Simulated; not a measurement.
# Sn7GeF24, r2SCAN: a self-consistent calculation at fixed positions

Program: an electronic-structure code (development build), plane waves with its own PAW datasets. The cell is a crystal's, with a point defect. It was generated, and needn't be a real material.

## Input

Lengths are in Å, energies in eV and positions fractional. Keys for the starting density, mixing and convergence are left out.

```yaml
crystal:
  lattice:
    - [-4.162899, 8.33481, 4.20368]
    - [4.083508, -4.257111, 8.507381]
    - [4.107913, 4.168233, -0.056642]
  atoms:
    - { symbol: Sn, position: [0.002324, 0.999968, 0.999525] }
    - { symbol: Sn, position: [0.993588, 0.50597, 0.513882] }
    - { symbol: Sn, position: [0.505496, 0.741804, 0.759381] }
    - { symbol: Sn, position: [0.497078, 0.245733, 0.253907] }
    - { symbol: Sn, position: [0.261783, 0.372555, 0.869477] }
    - { symbol: Sn, position: [0.243786, 0.872902, 0.35549] }
    - { symbol: Sn, position: [0.752802, 0.118535, 0.626078] }
    - { symbol: Ge, position: [0.764621, 0.643442, 0.123034] }
    - { symbol: F, position: [0.359111, 0.819662, 0.131213] }
    - { symbol: F, position: [0.358756, 0.323414, 0.60084] }
    - { symbol: F, position: [0.863384, 0.068131, 0.333114] }
    - { symbol: F, position: [0.865105, 0.566476, 0.876567] }
    - { symbol: F, position: [0.1292, 0.420629, 0.702775] }
    - { symbol: F, position: [0.130631, 0.934564, 0.20093] }
    - { symbol: F, position: [0.641786, 0.686331, 0.962881] }
    - { symbol: F, position: [0.641329, 0.183911, 0.481275] }
    - { symbol: F, position: [0.145607, 0.424277, 0.148264] }
    - { symbol: F, position: [0.124649, 0.941158, 0.652112] }
    - { symbol: F, position: [0.642312, 0.683364, 0.387236] }
    - { symbol: F, position: [0.635713, 0.180631, 0.895459] }
    - { symbol: F, position: [0.358349, 0.816228, 0.544872] }
    - { symbol: F, position: [0.372363, 0.318595, 0.048355] }
    - { symbol: F, position: [0.859392, 0.084134, 0.780684] }
    - { symbol: F, position: [0.859602, 0.568356, 0.288801] }
    - { symbol: F, position: [0.135782, 0.208246, 0.913847] }
    - { symbol: F, position: [0.146665, 0.722255, 0.41356] }
    - { symbol: F, position: [0.651331, 0.962207, 0.650001] }
    - { symbol: F, position: [0.623606, 0.450632, 0.222042] }
    - { symbol: F, position: [0.371482, 0.548949, 0.840151] }
    - { symbol: F, position: [0.358184, 0.051336, 0.319419] }
    - { symbol: F, position: [0.885169, 0.304943, 0.528299] }
    - { symbol: F, position: [0.86918, 0.792784, 0.073272] }
kpoints:
  mp_grid: { grid: [2, 2, 3], shift: [0.5, 0.0, 0.0] }
magnetization:
  spin_polarized: false
scf:
  occupations: { method: gaussian, width: 0.0206 }
  lower_state_search: "off"
hamiltonian:
  pseudopotentials: { kind: paw }
  xc: r2scan
total_charge: -1
basis:
  ecutwfc: 500
```

## Result

- Free energy: -66004.9496 eV per cell, -2062.6547 eV per atom (its zero depends on the PAW datasets)
- Energy extrapolated to zero smearing: -66004.9496 eV per cell
- Valence electrons: 281
- k-points at the start of the run: 6
- Spin: not polarised

Electrons near each atom are the smooth valence density's integral over a sphere (radii in Å: Sn 1.40, Ge 1.40, F 0.96). The spheres may overlap, only waves up to 11 Å⁻¹ are summed, and the values aren't ionic charges.

| Atom | Electrons |
|---|---|
| Sn 1 | 12.07 |
| Sn 2 | 12.00 |
| Sn 3 | 11.98 |
| Sn 4 | 12.02 |
| Sn 5 | 13.89 |
| Sn 6 | 14.72 |
| Sn 7 | 14.59 |
| Ge 8 | 15.05 |
| F 9 | 7.02 |
| F 10 | 6.93 |
| F 11 | 6.84 |
| F 12 | 6.81 |
| F 13 | 6.77 |
| F 14 | 6.85 |
| F 15 | 6.77 |
| F 16 | 6.85 |
| F 17 | 6.83 |
| F 18 | 6.79 |
| F 19 | 6.80 |
| F 20 | 6.85 |
| F 21 | 6.78 |
| F 22 | 6.83 |
| F 23 | 6.95 |
| F 24 | 6.78 |
| F 25 | 6.80 |
| F 26 | 6.95 |
| F 27 | 6.89 |
| F 28 | 6.70 |
| F 29 | 6.79 |
| F 30 | 6.78 |
| F 31 | 6.75 |
| F 32 | 6.84 |

Long-wave Fourier components of the smooth valence density, as its integral over the cell times exp(-iG·r), in electrons:

| h k l | d, Å | Re | Im |
|---|---|---|---|
| 0 1 0 | 10.220 | 1.28 | 0.02 |
| 1 0 0 | 9.656 | 2.45 | 0.86 |
| 1 -1 0 | 7.647 | 5.40 | -1.32 |
| 1 1 0 | 6.523 | -0.28 | 1.61 |
| 1 0 1 | 5.601 | -0.57 | -1.38 |
| 0 0 1 | 5.598 | -0.41 | -4.95 |
| 0 2 0 | 5.110 | -4.61 | -1.62 |
| 1 -1 1 | 5.060 | -1.58 | -0.59 |
| 0 1 1 | 4.958 | 4.21 | 2.94 |
| 0 1 -1 | 4.862 | -30.8 | 4.74 |
| 1 -2 0 | 4.844 | -25.7 | -0.79 |
| 2 0 0 | 4.828 | -21.6 | 3.55 |
| 1 1 1 | 4.776 | -27.2 | 0.08 |
| 2 -1 0 | 4.659 | -3.56 | -1.89 |

This state isn't known to be the ground state.
